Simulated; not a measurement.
# Cr2O2Br2, r2SCAN +U: a self-consistent calculation at fixed positions

Program: an electronic-structure code (development build), plane waves with its own PAW datasets. The cell is strained, with displaced atoms. It was generated, and needn't be a real material.

## Input

Lengths are in Å, energies in eV and positions fractional. Keys for the starting density, mixing and convergence are left out.

```yaml
crystal:
  lattice:
    - [3.737384, -0.060563, 0.017486]
    - [-0.05067, 3.213103, -0.033698]
    - [0.037841, -0.087163, 8.443263]
  atoms:
    - { symbol: Cr, position: [0.232429, 0.234962, 0.105718] }
    - { symbol: Cr, position: [0.746973, 0.738523, 0.895973] }
    - { symbol: O, position: [0.241861, 0.76601, 0.967237] }
    - { symbol: O, position: [0.744549, 0.250352, 0.045748] }
    - { symbol: Br, position: [0.257444, 0.761736, 0.312552] }
    - { symbol: Br, position: [0.742149, 0.246592, 0.683414] }
kpoints:
  mp_grid: { grid: [5, 6, 2], shift: [0.5, 0.0, 0.0] }
magnetization:
  spin_polarized: true
scf:
  occupations: { method: fermi_dirac }
hamiltonian:
  pseudopotentials: { kind: paw }
  xc: r2scan
  hubbard:
    projectors: all-electron-ortho-atomic
    sites: [{ species: Cr, l: d, u: 7.56, j: 0.57 }]
basis:
  ecutwfc: 500
```

## Result

- Free energy: -13486.2322 eV per cell, -2247.7054 eV per atom (its zero depends on the PAW datasets)
- Energy extrapolated to zero smearing: -13486.2322 eV per cell
- Valence electrons: 54
- k-points at the start of the run: 32
- Spin: collinear
- Total spin moment of the cell: about 6.0 μB

Electrons near each atom are the smooth valence density's integral over a sphere (radii in Å: Cr 1.40, O 0.95, Br 1.40). The spheres may overlap, only waves up to 11 Å⁻¹ are summed, and the values aren't ionic charges. The spin moments are the program's own, from other spheres that don't overlap.

| Atom | Electrons | Spin moment, μB |
|---|---|---|
| Cr 1 | 14.05 | 2.40 |
| Cr 2 | 13.73 | 2.50 |
| O 3 | 5.90 | -0.03 |
| O 4 | 5.87 | -0.04 |
| Br 5 | 6.30 | -0.03 |
| Br 6 | 6.27 | -0.04 |

Long-wave Fourier components of the smooth valence density, as its integral over the cell times exp(-iG·r), in electrons:

| h k l | d, Å | Re | Im |
|---|---|---|---|
| 0 0 1 | 8.442 | 26.9 | -0.65 |
| 0 0 2 | 4.221 | 8.41 | -0.98 |
| 1 0 0 | 3.736 | 0.66 | 0.05 |
| 1 0 1 | 3.427 | -15.4 | -0.76 |
| 1 0 -1 | 3.405 | 17.1 | 0.63 |
| 0 1 0 | 3.211 | 1.00 | -0.01 |
| 0 1 -1 | 3.022 | 8.57 | 1.19 |
| 0 1 1 | 2.981 | -7.60 | -0.78 |
| 0 0 3 | 2.814 | 4.13 | -0.50 |
| 1 0 2 | 2.810 | -8.99 | -0.97 |
| 1 0 -2 | 2.785 | 9.88 | 0.86 |
| 0 1 -2 | 2.582 | 23.1 | 1.49 |
| 0 1 2 | 2.531 | -22.1 | -0.67 |
| 1 -1 0 | 2.474 | 4.57 | -1.17 |

This state isn't known to be the ground state.
